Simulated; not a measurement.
# B2Se2Hf2, PBE: a self-consistent calculation at fixed positions

Program: an electronic-structure code (development build), plane waves with its own PAW datasets. The cell is a known structure type with other elements put in, at an estimated volume. It was generated, and needn't be a real material.

## Input

Lengths are in Å, energies in eV and positions fractional. Keys for the starting density, mixing and convergence are left out.

```yaml
crystal:
  lattice:
    - [3.459654, 0.0, 0.0]
    - [0.0, 3.459654, 0.0]
    - [0.0, 0.0, 7.86285]
  atoms:
    - { symbol: B, position: [0.0, 0.0, 0.0] }
    - { symbol: B, position: [0.5, 0.5, 0.0] }
    - { symbol: Se, position: [0.0, 0.5, 0.615] }
    - { symbol: Se, position: [0.5, 0.0, 0.385] }
    - { symbol: Hf, position: [0.0, 0.5, 0.269] }
    - { symbol: Hf, position: [0.5, 0.0, 0.731] }
kpoints:
  mp_grid: { grid: [5, 5, 3], shift: [0.5, 0.5, 0.5] }
magnetization:
  spin_polarized: false
scf:
  occupations: { method: fermi_dirac, width: 0.0111 }
  lower_state_search: "off"
hamiltonian:
  pseudopotentials: { kind: paw }
  xc: pbe
basis:
  ecutwfc: 420
```

## Result

- Free energy: -42693.7147 eV per cell, -7115.6191 eV per atom (its zero depends on the PAW datasets)
- Energy extrapolated to zero smearing: -42693.7134 eV per cell
- Valence electrons: 90
- k-points at the start of the run: 12
- Spin: not polarised

Electrons near each atom are the smooth valence density's integral over a sphere (radii in Å: B 1.15, Se 1.40, Hf 1.40). The spheres may overlap, only waves up to 11 Å⁻¹ are summed, and the values aren't ionic charges.

| Atom | Electrons |
|---|---|
| B 1 | 2.32 |
| B 2 | 2.32 |
| Se 3 | 15.49 |
| Se 4 | 15.49 |
| Hf 5 | 24.17 |
| Hf 6 | 24.17 |

Long-wave Fourier components of the smooth valence density, as its integral over the cell times exp(-iG·r), in electrons:

| h k l | d, Å | Re | Im |
|---|---|---|---|
| 0 0 1 | 7.863 | -22.8 | 0.00 |
| 0 0 2 | 3.931 | -32.3 | 0.00 |
| 0 1 1 | 3.167 | 0.00 | 20.8 |
| 0 1 -1 | 3.167 | 0.00 | -20.8 |
| 1 0 1 | 3.167 | 0.00 | -20.8 |
| 1 0 -1 | 3.167 | 0.00 | 20.8 |
| 0 0 3 | 2.621 | 24.0 | 0.00 |
| 0 1 2 | 2.597 | 0.00 | 12.1 |
| 0 1 -2 | 2.597 | 0.00 | -12.1 |
| 1 0 2 | 2.597 | 0.00 | -12.1 |
| 1 0 -2 | 2.597 | 0.00 | 12.1 |
| 1 1 0 | 2.446 | -46.8 | 0.00 |
| 1 -1 0 | 2.446 | -46.8 | 0.00 |
| 1 1 1 | 2.336 | 18.5 | 0.00 |

This state isn't known to be the ground state.
